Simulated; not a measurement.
# Cs2Ni2Br6, PBE: a self-consistent calculation at fixed positions

Program: an electronic-structure code (development build), plane waves with its own PAW datasets. The cell is a known structure type with other elements put in, then strained and with its atoms displaced. It was generated, and needn't be a real material.

## Input

Lengths are in Å, energies in eV and positions fractional. Keys for the starting density, mixing and convergence are left out.

```yaml
crystal:
  lattice:
    - [7.488712, -0.01314, 0.010275]
    - [-3.755735, 6.49913, -0.062167]
    - [0.008608, -0.055168, 6.282109]
  atoms:
    - { symbol: Cs, position: [0.311704, 0.680512, 0.686269] }
    - { symbol: Cs, position: [0.688821, 0.391612, 0.185375] }
    - { symbol: Ni, position: [0.004351, 0.997764, 0.023528] }
    - { symbol: Ni, position: [0.956579, 0.975701, 0.534096] }
    - { symbol: Br, position: [0.197292, 0.331113, 0.275191] }
    - { symbol: Br, position: [0.918387, 0.169077, 0.699619] }
    - { symbol: Br, position: [0.675834, 0.822132, 0.220815] }
    - { symbol: Br, position: [0.871253, 0.654957, 0.70679] }
    - { symbol: Br, position: [0.138691, 0.835264, 0.207173] }
    - { symbol: Br, position: [0.351075, 0.167995, 0.806969] }
kpoints:
  mp_grid: { grid: [3, 3, 3], shift: [0.5, 0.0, 0.5] }
magnetization:
  spin_polarized: false
scf:
  occupations: { method: fermi_dirac }
  lower_state_search: "off"
hamiltonian:
  pseudopotentials: { kind: paw }
  xc: pbe
basis:
  ecutwfc: 420
```

## Result

- Free energy: -39725.9930 eV per cell, -3972.5993 eV per atom (its zero depends on the PAW datasets)
- Energy extrapolated to zero smearing: -39725.8032 eV per cell
- Valence electrons: 96
- k-points at the start of the run: 14
- Spin: not polarised

Electrons near each atom are the smooth valence density's integral over a sphere (radii in Å: Cs 1.40, Ni 1.38, Br 1.40). The spheres may overlap, only waves up to 11 Å⁻¹ are summed, and the values aren't ionic charges.

| Atom | Electrons |
|---|---|
| Cs 1 | 6.70 |
| Cs 2 | 6.71 |
| Ni 3 | 17.37 |
| Ni 4 | 17.88 |
| Br 5 | 6.04 |
| Br 6 | 6.65 |
| Br 7 | 6.08 |
| Br 8 | 6.11 |
| Br 9 | 6.15 |
| Br 10 | 6.05 |

Long-wave Fourier components of the smooth valence density, as the integral over the cell of the density times exp(-iG·r), in electrons:

| h k l | d, Å | Re | Im |
|---|---|---|---|
| 1 -1 0 | 6.497 | 35.8 | -2.06 |
| 0 1 0 | 6.492 | 30.1 | 4.47 |
| 1 0 0 | 6.477 | 36.3 | 1.61 |
| 0 0 1 | 6.281 | 0.61 | 0.59 |
| 0 1 -1 | 4.554 | 1.80 | -6.51 |
| 1 -1 1 | 4.541 | -0.69 | -11.4 |
| 1 0 -1 | 4.524 | -4.69 | -6.05 |
| 1 0 1 | 4.495 | 0.10 | -0.27 |
| 1 -1 -1 | 4.491 | 2.78 | -6.26 |
| 0 1 1 | 4.475 | 1.87 | -1.51 |
| 1 -2 0 | 3.753 | 30.0 | 4.86 |
| 2 -1 0 | 3.744 | 30.2 | 6.57 |
| 1 1 0 | 3.741 | 27.6 | 4.49 |
| 2 -2 0 | 3.248 | 12.1 | 5.36 |

This state isn't known to be the ground state. Spin polarisation was switched off, and a magnetic state may lie much lower.
